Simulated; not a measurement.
# Zr4O11Ba4, r2SCAN: a self-consistent calculation at fixed positions

Program: an electronic-structure code (development build), plane waves with its own PAW datasets. The cell is a crystal's, with a point defect. It was generated, and needn't be a real material.

## Input

Lengths are in Å, energies in eV and positions fractional. Keys for the starting density, mixing and convergence are left out.

```yaml
crystal:
  lattice:
    - [4.22650423, 4.22650423, 0.0]
    - [-4.22650423, 4.22650423, 0.0]
    - [0.0, 0.0, 8.45300847]
  atoms:
    - { symbol: Zr, position: [0.0, 0.0, 0.0] }
    - { symbol: Zr, position: [0.0, 0.0, 0.5] }
    - { symbol: Zr, position: [0.5, 0.5, 0.0], spin: 0.5 }
    - { symbol: Zr, position: [0.5, 0.5, 0.5], spin: 0.5 }
    - { symbol: O, position: [0.25, 0.75, 0.0] }
    - { symbol: O, position: [0.25, 0.75, 0.5] }
    - { symbol: O, position: [0.75, 0.25, 0.0] }
    - { symbol: O, position: [0.75, 0.25, 0.5] }
    - { symbol: O, position: [0.25, 0.25, 0.0] }
    - { symbol: O, position: [0.25, 0.25, 0.5] }
    - { symbol: O, position: [0.75, 0.75, 0.0] }
    - { symbol: O, position: [0.75, 0.75, 0.5] }
    - { symbol: O, position: [0.0, 0.0, 0.25] }
    - { symbol: O, position: [0.0, 0.0, 0.75] }
    - { symbol: O, position: [0.5, 0.5, 0.25] }
    - { symbol: Ba, position: [0.5, 0.0, 0.25] }
    - { symbol: Ba, position: [0.5, 0.0, 0.75] }
    - { symbol: Ba, position: [0.0, 0.5, 0.25] }
    - { symbol: Ba, position: [0.0, 0.5, 0.75] }
kpoints:
  mp_grid: { grid: [3, 3, 2], shift: [0.5, 0.5, 0.5] }
magnetization:
  spin_polarized: true
scf:
  occupations: { method: fermi_dirac, width: 0.0358 }
hamiltonian:
  pseudopotentials: { kind: paw }
  xc: r2scan
basis:
  ecutwfc: 500
total_charge: 1
```

## Result

- Free energy: -46940.6977 eV per cell, -2470.5630 eV per atom (its zero depends on the PAW datasets)
- Energy extrapolated to zero smearing: -46940.6977 eV per cell
- Valence electrons: 153
- k-points at the start of the run: 3
- Spin: collinear
- Total spin moment of the cell: about 1.0 μB

Electrons near each atom are the smooth valence density's integral over a sphere (radii in Å: Zr 1.40, O 0.95, Ba 1.40). The spheres may overlap, only waves up to 11 Å⁻¹ are summed, and the values aren't ionic charges. The spin moments are the program's own, from other spheres that don't overlap.

| Atom | Electrons | Spin moment, μB |
|---|---|---|
| Zr 1 | 10.27 | 0.00 |
| Zr 2 | 10.27 | 0.00 |
| Zr 3 | 10.16 | 0.05 |
| Zr 4 | 10.16 | 0.05 |
| O 5 | 5.73 | 0.01 |
| O 6 | 5.73 | 0.01 |
| O 7 | 5.73 | 0.01 |
| O 8 | 5.73 | 0.01 |
| O 9 | 5.73 | 0.01 |
| O 10 | 5.73 | 0.01 |
| O 11 | 5.73 | 0.01 |
| O 12 | 5.73 | 0.01 |
| O 13 | 5.73 | 0.00 |
| O 14 | 5.73 | 0.00 |
| O 15 | 5.71 | 0.04 |
| Ba 16 | 7.33 | 0.00 |
| Ba 17 | 7.34 | 0.03 |
| Ba 18 | 7.33 | 0.00 |
| Ba 19 | 7.34 | 0.03 |

Long-wave Fourier components of the smooth valence density, as its integral over the cell times exp(-iG·r), in electrons:

| h k l | d, Å | Re | Im |
|---|---|---|---|
| 0 0 1 | 8.453 | 0.00 | -5.92 |
| 0 1 0 | 5.977 | 5.78 | 0.00 |
| 1 0 0 | 5.977 | 5.78 | 0.00 |
| 0 1 1 | 4.880 | 0.00 | 5.55 |
| 0 1 -1 | 4.880 | 0.00 | -5.55 |
| 1 0 1 | 4.880 | 0.00 | 5.55 |
| 1 0 -1 | 4.880 | 0.00 | -5.55 |
| 0 0 2 | 4.226 | 36.2 | 0.00 |
| 1 1 0 | 4.226 | 25.5 | 0.00 |
| 1 -1 0 | 4.226 | 25.5 | 0.00 |
| 1 1 1 | 3.780 | 0.00 | -5.10 |
| 1 1 -1 | 3.780 | 0.00 | 5.10 |
| 1 -1 1 | 3.780 | 0.00 | -5.10 |
| 1 -1 -1 | 3.780 | 0.00 | 5.10 |

This state isn't known to be the ground state.
